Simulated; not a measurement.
# BaSc3O6, PBEsol: a self-consistent calculation at fixed positions

Program: an electronic-structure code (development build), plane waves with its own PAW datasets. The cell is a known structure type with other elements put in, at an estimated volume. It was generated, and needn't be a real material.

## Input

Lengths are in Å, energies in eV and positions fractional. Keys for the starting density, mixing and convergence are left out.

```yaml
crystal:
  lattice:
    - [5.905833, 3.409735, 1.203523]
    - [-5.905833, 3.409735, 1.203523]
    - [0.0, -6.81947, 1.203523]
  atoms:
    - { symbol: Ba, position: [0.7871, 0.7871, 0.7871] }
    - { symbol: Sc, position: [0.2862, 0.2863, 0.7965] }
    - { symbol: Sc, position: [0.7965, 0.2862, 0.2863] }
    - { symbol: Sc, position: [0.2863, 0.7965, 0.2862] }
    - { symbol: O, position: [0.0235, 0.7626, 0.5386] }
    - { symbol: O, position: [0.5386, 0.0235, 0.7626] }
    - { symbol: O, position: [0.7626, 0.5386, 0.0235] }
    - { symbol: O, position: [0.5386, 0.7626, 0.0235] }
    - { symbol: O, position: [0.7626, 0.0235, 0.5386] }
    - { symbol: O, position: [0.0235, 0.5386, 0.7626] }
kpoints:
  mp_grid: { grid: [5, 5, 5], shift: [0.5, 0.5, 0.5] }
magnetization:
  spin_polarized: false
scf:
  occupations: { method: fermi_dirac, width: 0.0193 }
  lower_state_search: "off"
hamiltonian:
  pseudopotentials: { kind: paw }
  xc: pbesol
basis:
  ecutwfc: 420
```

## Result

- Free energy: -15567.7404 eV per cell, -1556.7740 eV per atom (its zero depends on the PAW datasets)
- Energy extrapolated to zero smearing: -15567.7371 eV per cell
- Valence electrons: 79
- k-points at the start of the run: 23
- Spin: not polarised

Electrons near each atom are the smooth valence density's integral over a sphere (radii in Å: Ba 1.40, Sc 1.40, O 0.95). The spheres may overlap, only waves up to 11 Å⁻¹ are summed, and the values aren't ionic charges.

| Atom | Electrons |
|---|---|
| Ba 1 | 7.40 |
| Sc 2 | 9.90 |
| Sc 3 | 9.90 |
| Sc 4 | 9.90 |
| O 5 | 5.57 |
| O 6 | 5.57 |
| O 7 | 5.57 |
| O 8 | 5.57 |
| O 9 | 5.57 |
| O 10 | 5.57 |

Long-wave Fourier components of the smooth valence density, as its integral over the cell times exp(-iG·r), in electrons:

| h k l | d, Å | Re | Im |
|---|---|---|---|
| 0 1 -1 | 5.906 | -12.2 | 0.01 |
| 1 0 -1 | 5.906 | -12.2 | -0.01 |
| 1 -1 0 | 5.906 | -12.2 | 0.01 |
| 1 1 -2 | 3.410 | 3.82 | -0.84 |
| 1 -2 1 | 3.410 | 3.82 | -0.84 |
| 2 -1 -1 | 3.410 | 3.82 | 0.84 |
| 0 0 1 | 3.405 | 0.82 | 8.19 |
| 0 1 0 | 3.405 | 0.82 | 8.19 |
| 1 0 0 | 3.405 | 0.82 | 8.19 |
| 0 2 -2 | 2.953 | 13.3 | 0.00 |
| 2 0 -2 | 2.953 | 13.3 | 0.00 |
| 2 -2 0 | 2.953 | 13.3 | 0.00 |
| 1 1 -1 | 2.950 | 6.74 | 12.2 |
| 1 -1 1 | 2.950 | 6.74 | 12.2 |

This state isn't known to be the ground state.
